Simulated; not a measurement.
# CaO, r2SCAN: a self-consistent calculation at fixed positions

Program: an electronic-structure code (development build), plane waves with its own PAW datasets. The cell matches entry 9006701 of the Crystallography Open Database, at 1.030 times its volume per atom.

## Input

Lengths are in Å, energies in eV and positions fractional. Keys for the starting density, mixing and convergence are left out.

```yaml
crystal:
  lattice:
    - [0.0, 2.45718714, 2.45718714]
    - [2.45718714, 0.0, 2.45718714]
    - [2.45718714, 2.45718714, 0.0]
  atoms:
    - { symbol: Ca, position: [0.0, 0.0, 0.0] }
    - { symbol: O, position: [0.5, 0.5, 0.5] }
kpoints:
  mp_grid: { grid: [6, 6, 6], shift: [0.0, 0.0, 0.0] }
magnetization:
  spin_polarized: false
scf:
  occupations: { method: fermi_dirac, width: 0.0178 }
  lower_state_search: "off"
hamiltonian:
  pseudopotentials: { kind: paw }
  xc: r2scan
basis:
  ecutwfc: 500
```

## Result

- Free energy: -2394.0423 eV per cell, -1197.0212 eV per atom (its zero depends on the PAW datasets)
- Energy extrapolated to zero smearing: -2394.0423 eV per cell
- Valence electrons: 16
- k-points at the start of the run: 16
- Spin: not polarised

Electrons near each atom are the smooth valence density's integral over a sphere (radii in Å: Ca 1.40, O 0.95). The spheres may overlap, only waves up to 11 Å⁻¹ are summed, and the values aren't ionic charges.

| Atom | Electrons |
|---|---|
| Ca 1 | 8.54 |
| O 2 | 5.67 |

Long-wave Fourier components of the smooth valence density, as its integral over the cell times exp(-iG·r), in electrons:

| h k l | d, Å | Re | Im |
|---|---|---|---|
| 0 0 1 | 2.837 | 0.95 | 0.00 |
| 0 1 0 | 2.837 | 0.95 | 0.00 |
| 1 0 0 | 2.837 | 0.95 | 0.00 |
| 1 1 1 | 2.837 | 0.95 | 0.00 |
| 0 1 1 | 2.457 | 8.61 | 0.00 |
| 1 0 1 | 2.457 | 8.61 | 0.00 |
| 1 1 0 | 2.457 | 8.61 | 0.00 |
| 0 1 -1 | 1.738 | 5.15 | 0.00 |
| 1 0 -1 | 1.738 | 5.15 | 0.00 |
| 1 1 2 | 1.738 | 5.15 | 0.00 |
| 1 2 1 | 1.738 | 5.15 | 0.00 |
| 1 -1 0 | 1.738 | 5.15 | 0.00 |
| 2 1 1 | 1.738 | 5.15 | 0.00 |
| 0 1 2 | 1.482 | 0.26 | 0.00 |

This state isn't known to be the ground state.
